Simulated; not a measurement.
# Ge2YRu2, PBE with spin-orbit coupling: a self-consistent calculation at fixed positions

Program: an electronic-structure code (development build), plane waves with its own PAW datasets. The cell is a known structure type with other elements put in, then strained and with its atoms displaced. It was generated, and needn't be a real material.

## Input

Lengths are in Å, energies in eV and positions fractional. Keys for the starting density, mixing and convergence are left out.

```yaml
crystal:
  lattice:
    - [0.004507, 4.206355, -0.005726]
    - [4.248536, 0.004507, -0.010495]
    - [2.138757, 2.112106, -5.005996]
  atoms:
    - { symbol: Ge, position: [0.378947, 0.372738, 0.248018] }
    - { symbol: Ge, position: [0.624195, 0.631101, 0.740482] }
    - { symbol: "Y", position: [0.013645, 0.010161, 0.997563] }
    - { symbol: Ru, position: [0.751689, 0.245945, 0.500247], spin: 2, spin_axis: [0.36628, 0.36172, -0.85732] }
    - { symbol: Ru, position: [0.263856, 0.73825, 0.501088], spin: 2, spin_axis: [0.36628, 0.36172, -0.85732] }
kpoints:
  mp_grid: { grid: [5, 5, 4], shift: [0.5, 0.5, 0.0] }
magnetization:
  noncollinear: true
  spin_orbit: true
scf:
  occupations: { method: fermi_dirac }
hamiltonian:
  pseudopotentials: { kind: paw_fr }
  xc: pbe
basis:
  ecutwfc: 420
```

## Result

- Free energy: -24203.2323 eV per cell, -4840.6465 eV per atom (its zero depends on the PAW datasets)
- Energy extrapolated to zero smearing: -24203.1859 eV per cell
- Valence electrons: 71
- k-points at the start of the run: 100
- Spin: spinor wavefunctions, with every site's spin moment under 0.01 μB

Electrons near each atom are the smooth valence density's integral over a sphere (radii in Å: Ge 1.40, Y 1.40, Ru 1.40). The spheres may overlap, only waves up to 11 Å⁻¹ are summed, and the values aren't ionic charges.

| Atom | Electrons |
|---|---|
| Ge 1 | 13.46 |
| Ge 2 | 13.55 |
| Y 3 | 8.77 |
| Ru 4 | 15.38 |
| Ru 5 | 15.39 |

Long-wave Fourier components of the smooth valence density, as its integral over the cell times exp(-iG·r), in electrons:

| h k l | d, Å | Re | Im |
|---|---|---|---|
| 0 0 1 | 4.998 | -19.1 | 0.22 |
| 0 1 1 | 3.917 | -8.35 | -0.69 |
| 0 1 0 | 3.903 | -8.99 | -0.29 |
| 1 0 1 | 3.881 | -7.24 | -0.92 |
| 1 0 0 | 3.873 | -9.96 | -0.38 |
| 1 1 1 | 2.992 | 5.14 | -0.36 |
| 1 -1 0 | 2.986 | 5.31 | 1.84 |
| 0 1 2 | 2.628 | 16.9 | 0.62 |
| 0 1 -1 | 2.616 | 18.0 | -0.96 |
| 1 0 2 | 2.615 | 16.9 | 0.63 |
| 1 0 -1 | 2.608 | 17.6 | -1.05 |
| 1 1 2 | 2.573 | 20.1 | -0.67 |
| 1 -1 -1 | 2.565 | 20.8 | -1.72 |
| 1 -1 1 | 2.562 | 19.4 | -1.76 |

This state isn't known to be the ground state.
